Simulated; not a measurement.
# Tm2S2, PBE +U: a self-consistent calculation at fixed positions

Program: an electronic-structure code (development build), plane waves with its own PAW datasets. The cell is a known structure type with other elements put in, at an estimated volume. It was generated, and needn't be a real material.

## Input

Lengths are in Å, energies in eV and positions fractional. Keys for the starting density, mixing and convergence are left out.

```yaml
crystal:
  lattice:
    - [5.61443723, 2.80721862, 2.80721862]
    - [2.80721862, 5.61443723, 2.80721862]
    - [2.80721862, 2.80721862, 5.61443723]
  symmetry: { detect: false, time_reversal: true }
  atoms:
    - { symbol: Tm, position: [0.0, 0.0, 0.0], spin: 1.0 }
    - { symbol: Tm, position: [0.5, 0.5, 0.5], spin: 1.0 }
    - { symbol: S, position: [0.25, 0.25, 0.25] }
    - { symbol: S, position: [0.75, 0.75, 0.75] }
kpoints:
  mp_grid: { grid: [5, 5, 5], shift: [0.5, 0.5, 0.5] }
magnetization:
  spin_polarized: true
scf:
  occupations: { method: fermi_dirac, width: 0.099 }
hamiltonian:
  pseudopotentials: { kind: paw }
  xc: pbe
  hubbard:
    projectors: all-electron-ortho-atomic
    sites: [{ species: Tm, l: f, u_eff: 3.22 }]
basis:
  ecutwfc: 420
```

## Result

- Free energy: -27635.0708 eV per cell, -6908.7677 eV per atom (its zero depends on the PAW datasets)
- Energy extrapolated to zero smearing: -27635.0360 eV per cell
- Valence electrons: 58
- k-points at the start of the run: 63
- Spin: collinear
- Total spin moment of the cell: about 2.2 μB

Electrons near each atom are the smooth valence density's integral over a sphere (radii in Å: Tm 1.40, S 1.32). The spheres may overlap, only waves up to 11 Å⁻¹ are summed, and the values aren't ionic charges. The spin moments are the program's own, from other spheres that don't overlap.

| Atom | Electrons | Spin moment, μB |
|---|---|---|
| Tm 1 | 20.89 | 1.12 |
| Tm 2 | 20.89 | 1.12 |
| S 3 | 5.45 | -0.01 |
| S 4 | 5.45 | -0.01 |

Long-wave Fourier components of the smooth valence density, as its integral over the cell times exp(-iG·r), in electrons:

| h k l | d, Å | Re | Im |
|---|---|---|---|
| 2 2 2 | 3.241 | 27.0 | 0.00 |
| 0 1 1 | 3.241 | 27.0 | 0.00 |
| 1 1 0 | 3.241 | 27.0 | 0.00 |
| 1 0 1 | 3.241 | 27.0 | 0.00 |
| 1 2 1 | 2.807 | 35.3 | 0.00 |
| 1 1 2 | 2.807 | 35.3 | 0.00 |
| 2 1 1 | 2.807 | 35.3 | 0.00 |
| 2 3 3 | 1.985 | 24.7 | 0.00 |
| 3 3 2 | 1.985 | 24.7 | 0.00 |
| 3 2 3 | 1.985 | 24.7 | 0.00 |
| 0 1 -1 | 1.985 | 24.8 | 0.00 |
| 1 -1 0 | 1.985 | 24.8 | 0.00 |
| 1 0 -1 | 1.985 | 24.8 | 0.00 |
| 1 1 -1 | 1.712 | -0.03 | 0.00 |

This state isn't known to be the ground state. An open f shell has many self-consistent states, and a run often ends in a higher one.
